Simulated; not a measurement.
# La2Ni2Cd3, PBE: a self-consistent calculation at fixed positions

Program: an electronic-structure code (development build), plane waves with its own PAW datasets. The cell is a crystal's, with a point defect. It was generated, and needn't be a real material.

## Input

Lengths are in Å, energies in eV and positions fractional. Keys for the starting density, mixing and convergence are left out.

```yaml
crystal:
  lattice:
    - [4.338467, -0.046522, 0.031327]
    - [2.225936, -5.338425, -0.021339]
    - [-0.061964, -0.060049, -8.686039]
  atoms:
    - { symbol: La, position: [0.471537, 0.113702, 0.750061] }
    - { symbol: La, position: [0.581912, 0.873667, 0.24387] }
    - { symbol: Ni, position: [0.744594, 0.530198, 0.752309] }
    - { symbol: Ni, position: [0.259586, 0.463318, 0.245775] }
    - { symbol: Cd, position: [0.856213, 0.311318, 0.442577] }
    - { symbol: Cd, position: [0.850031, 0.307378, 0.051773] }
    - { symbol: Cd, position: [0.143934, 0.686894, 0.558364] }
kpoints:
  mp_grid: { grid: [5, 4, 2], shift: [0.5, 0.0, 0.0] }
magnetization:
  spin_polarized: false
scf:
  occupations: { method: cold, width: 0.1809 }
  lower_state_search: "off"
hamiltonian:
  pseudopotentials: { kind: paw }
  xc: pbe
basis:
  ecutwfc: 420
```

## Result

- Free energy: -48943.4640 eV per cell, -6991.9234 eV per atom (its zero depends on the PAW datasets)
- Energy extrapolated to zero smearing: -48943.4626 eV per cell
- Valence electrons: 118
- k-points at the start of the run: 22
- Spin: not polarised

Electrons near each atom are the smooth valence density's integral over a sphere (radii in Å: La 1.40, Ni 1.38, Cd 1.40). The spheres may overlap, only waves up to 11 Å⁻¹ are summed, and the values aren't ionic charges.

| Atom | Electrons |
|---|---|
| La 1 | 8.13 |
| La 2 | 8.14 |
| Ni 3 | 17.28 |
| Ni 4 | 17.33 |
| Cd 5 | 18.70 |
| Cd 6 | 18.69 |
| Cd 7 | 18.71 |

Long-wave Fourier components of the smooth valence density, as its integral over the cell times exp(-iG·r), in electrons:

| h k l | d, Å | Re | Im |
|---|---|---|---|
| 0 0 1 | 8.685 | -16.4 | -5.92 |
| 0 1 0 | 5.314 | -40.5 | -16.5 |
| 0 1 1 | 4.561 | -7.58 | -12.5 |
| 0 1 -1 | 4.505 | 19.0 | -16.4 |
| 0 0 2 | 4.342 | -6.74 | -10.8 |
| 1 1 0 | 4.046 | 8.58 | -11.7 |
| 1 0 0 | 3.986 | 16.6 | 14.5 |
| 1 1 -1 | 3.679 | -17.9 | -9.98 |
| 1 1 1 | 3.656 | 5.44 | -13.7 |
| 1 0 -1 | 3.648 | 4.48 | 14.4 |
| 1 0 1 | 3.597 | -22.8 | 8.33 |
| 0 1 2 | 3.386 | 18.5 | -7.33 |
| 0 1 -2 | 3.340 | -0.56 | -13.8 |
| 1 1 -2 | 2.973 | 17.5 | -5.69 |

This state isn't known to be the ground state.
